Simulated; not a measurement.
# Gd4V2Si4C2, PBE: a self-consistent calculation at fixed positions

Program: an electronic-structure code (development build), plane waves with its own PAW datasets. The cell is a known structure type with other elements put in, then strained and with its atoms displaced. It was generated, and needn't be a real material.

## Input

Lengths are in Å, energies in eV and positions fractional. Keys for the starting density, mixing and convergence are left out.

```yaml
crystal:
  lattice:
    - [7.035401, 0.001567, 0.046691]
    - [0.001567, 6.950447, 0.042268]
    - [0.02805, 0.025393, 4.214931]
  atoms:
    - { symbol: Gd, position: [0.172104, 0.680866, 0.486308] }
    - { symbol: Gd, position: [0.325539, 0.175054, 0.526721] }
    - { symbol: Gd, position: [0.841382, 0.323707, 0.474187] }
    - { symbol: Gd, position: [0.677617, 0.829375, 0.491259] }
    - { symbol: V, position: [0.00401, 0.998734, 0.967176] }
    - { symbol: V, position: [0.503303, 0.519169, 0.021925] }
    - { symbol: Si, position: [0.376194, 0.884821, 0.990006] }
    - { symbol: Si, position: [0.128887, 0.380583, 0.01712] }
    - { symbol: Si, position: [0.627366, 0.124639, 0.021041] }
    - { symbol: Si, position: [0.879763, 0.625024, 0.006139] }
    - { symbol: C, position: [0.976695, 0.999671, 0.467979] }
    - { symbol: C, position: [0.503696, 0.488899, 0.530203] }
kpoints:
  mp_grid: { grid: [3, 3, 4], shift: [0.0, 0.0, 0.0] }
magnetization:
  spin_polarized: false
scf:
  occupations: { method: fermi_dirac }
  lower_state_search: "off"
hamiltonian:
  pseudopotentials: { kind: paw }
  xc: pbe
basis:
  ecutwfc: 420
```

## Result

- Free energy: -46177.1366 eV per cell, -3848.0947 eV per atom (its zero depends on the PAW datasets)
- Energy extrapolated to zero smearing: -46175.6473 eV per cell
- Valence electrons: 122
- k-points at the start of the run: 19
- Spin: not polarised

Electrons near each atom are the smooth valence density's integral over a sphere (radii in Å: Gd 1.40, V 1.40, Si 1.40, C 1.06). The spheres may overlap, only waves up to 11 Å⁻¹ are summed, and the values aren't ionic charges.

| Atom | Electrons |
|---|---|
| Gd 1 | 15.96 |
| Gd 2 | 15.97 |
| Gd 3 | 16.00 |
| Gd 4 | 16.00 |
| V 5 | 12.22 |
| V 6 | 12.19 |
| Si 7 | 3.48 |
| Si 8 | 3.45 |
| Si 9 | 3.39 |
| Si 10 | 3.45 |
| C 11 | 3.67 |
| C 12 | 3.60 |

Long-wave Fourier components of the smooth valence density, as its integral over the cell times exp(-iG·r), in electrons:

| h k l | d, Å | Re | Im |
|---|---|---|---|
| 1 0 0 | 7.035 | 1.87 | -0.05 |
| 0 1 0 | 6.950 | 1.19 | 1.21 |
| 1 1 0 | 4.945 | 10.1 | -1.06 |
| 1 -1 0 | 4.943 | 11.1 | 1.67 |
| 0 0 1 | 4.214 | -30.4 | -1.64 |
| 1 0 1 | 3.637 | 2.01 | -0.40 |
| 0 1 1 | 3.623 | 0.65 | 5.31 |
| 1 0 -1 | 3.594 | -4.90 | -0.01 |
| 0 1 -1 | 3.584 | -2.26 | -2.99 |
| 2 0 0 | 3.518 | -1.92 | 1.11 |
| 0 2 0 | 3.475 | -4.26 | -0.85 |
| 1 1 1 | 3.236 | 18.7 | -3.67 |
| 1 -1 1 | 3.208 | 21.2 | 3.79 |
| 1 -1 -1 | 3.206 | 16.0 | -4.57 |

This state isn't known to be the ground state.
